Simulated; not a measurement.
# Al12N11, PBE: a self-consistent calculation at fixed positions

Program: an electronic-structure code (development build), plane waves with its own PAW datasets. The cell is a crystal's, with a point defect. It was generated, and needn't be a real material.

## Input

Lengths are in Å, energies in eV and positions fractional. Keys for the starting density, mixing and convergence are left out.

```yaml
crystal:
  lattice:
    - [0.0, 4.43023225, 4.43023225]
    - [4.43023225, 0.0, 4.43023225]
    - [6.64534838, 6.64534838, 0.0]
  atoms:
    - { symbol: Al, position: [0.0, 0.0, 0.0] }
    - { symbol: Al, position: [0.0, 0.0, 0.333333333] }
    - { symbol: Al, position: [0.0, 0.0, 0.666666667] }
    - { symbol: Al, position: [0.0, 0.5, 0.0] }
    - { symbol: Al, position: [0.0, 0.5, 0.333333333] }
    - { symbol: Al, position: [0.0, 0.5, 0.666666667], spin: 0.25 }
    - { symbol: Al, position: [0.5, 0.0, 0.0] }
    - { symbol: Al, position: [0.5, 0.0, 0.333333333] }
    - { symbol: Al, position: [0.5, 0.0, 0.666666667], spin: 0.25 }
    - { symbol: Al, position: [0.5, 0.5, 0.0], spin: 0.25 }
    - { symbol: Al, position: [0.5, 0.5, 0.333333333] }
    - { symbol: Al, position: [0.5, 0.5, 0.666666667], spin: 0.25 }
    - { symbol: "N", position: [0.125, 0.125, 0.083333333] }
    - { symbol: "N", position: [0.125, 0.125, 0.416666667] }
    - { symbol: "N", position: [0.125, 0.125, 0.75] }
    - { symbol: "N", position: [0.125, 0.625, 0.083333333] }
    - { symbol: "N", position: [0.125, 0.625, 0.416666667] }
    - { symbol: "N", position: [0.125, 0.625, 0.75] }
    - { symbol: "N", position: [0.625, 0.125, 0.083333333] }
    - { symbol: "N", position: [0.625, 0.125, 0.416666667] }
    - { symbol: "N", position: [0.625, 0.125, 0.75] }
    - { symbol: "N", position: [0.625, 0.625, 0.083333333] }
    - { symbol: "N", position: [0.625, 0.625, 0.416666667] }
kpoints:
  mp_grid: { grid: [4, 4, 3], shift: [0.5, 0.5, 0.5] }
magnetization:
  spin_polarized: true
scf:
  occupations: { method: fermi_dirac, width: 0.0489 }
hamiltonian:
  pseudopotentials: { kind: paw }
  xc: pbe
basis:
  ecutwfc: 420
total_charge: 2
```

## Result

- Free energy: -10716.8857 eV per cell, -465.9516 eV per atom (its zero depends on the PAW datasets)
- Energy extrapolated to zero smearing: -10716.8524 eV per cell
- Valence electrons: 89
- k-points at the start of the run: 16
- Spin: collinear, with every site's spin moment under 0.01 μB

Electrons near each atom are the smooth valence density's integral over a sphere (radii in Å: Al 1.40, N 1.02). The spheres may overlap, only waves up to 11 Å⁻¹ are summed, and the values aren't ionic charges.

| Atom | Electrons |
|---|---|
| Al 1 | 3.19 |
| Al 2 | 3.18 |
| Al 3 | 3.19 |
| Al 4 | 3.19 |
| Al 5 | 3.17 |
| Al 6 | 2.76 |
| Al 7 | 3.19 |
| Al 8 | 3.17 |
| Al 9 | 2.76 |
| Al 10 | 2.78 |
| Al 11 | 3.15 |
| Al 12 | 2.76 |
| N 13 | 5.07 |
| N 14 | 5.07 |
| N 15 | 5.06 |
| N 16 | 5.06 |
| N 17 | 5.06 |
| N 18 | 5.06 |
| N 19 | 5.06 |
| N 20 | 5.06 |
| N 21 | 5.06 |
| N 22 | 5.06 |
| N 23 | 5.06 |

Long-wave Fourier components of the smooth valence density, as its integral over the cell times exp(-iG·r), in electrons:

| h k l | d, Å | Re | Im |
|---|---|---|---|
| 0 0 1 | 7.673 | 0.00 | -4.94 |
| 1 1 1 | 5.426 | -4.69 | 0.01 |
| 0 1 1 | 5.116 | 3.24 | 3.25 |
| 1 0 1 | 5.116 | 3.24 | 3.25 |
| 0 1 0 | 5.116 | 3.33 | -3.31 |
| 1 0 0 | 5.116 | 3.33 | -3.31 |
| 1 1 2 | 4.430 | -0.02 | -4.48 |
| 1 1 0 | 4.430 | 0.00 | 4.42 |
| 0 0 2 | 3.837 | 4.36 | 0.03 |
| 0 1 2 | 3.722 | -2.92 | 2.92 |
| 1 0 2 | 3.722 | -2.92 | 2.92 |
| 0 1 -1 | 3.722 | -2.89 | -2.91 |
| 1 0 -1 | 3.722 | -2.89 | -2.91 |
| 1 1 3 | 3.133 | 3.65 | 0.00 |

This state isn't known to be the ground state.
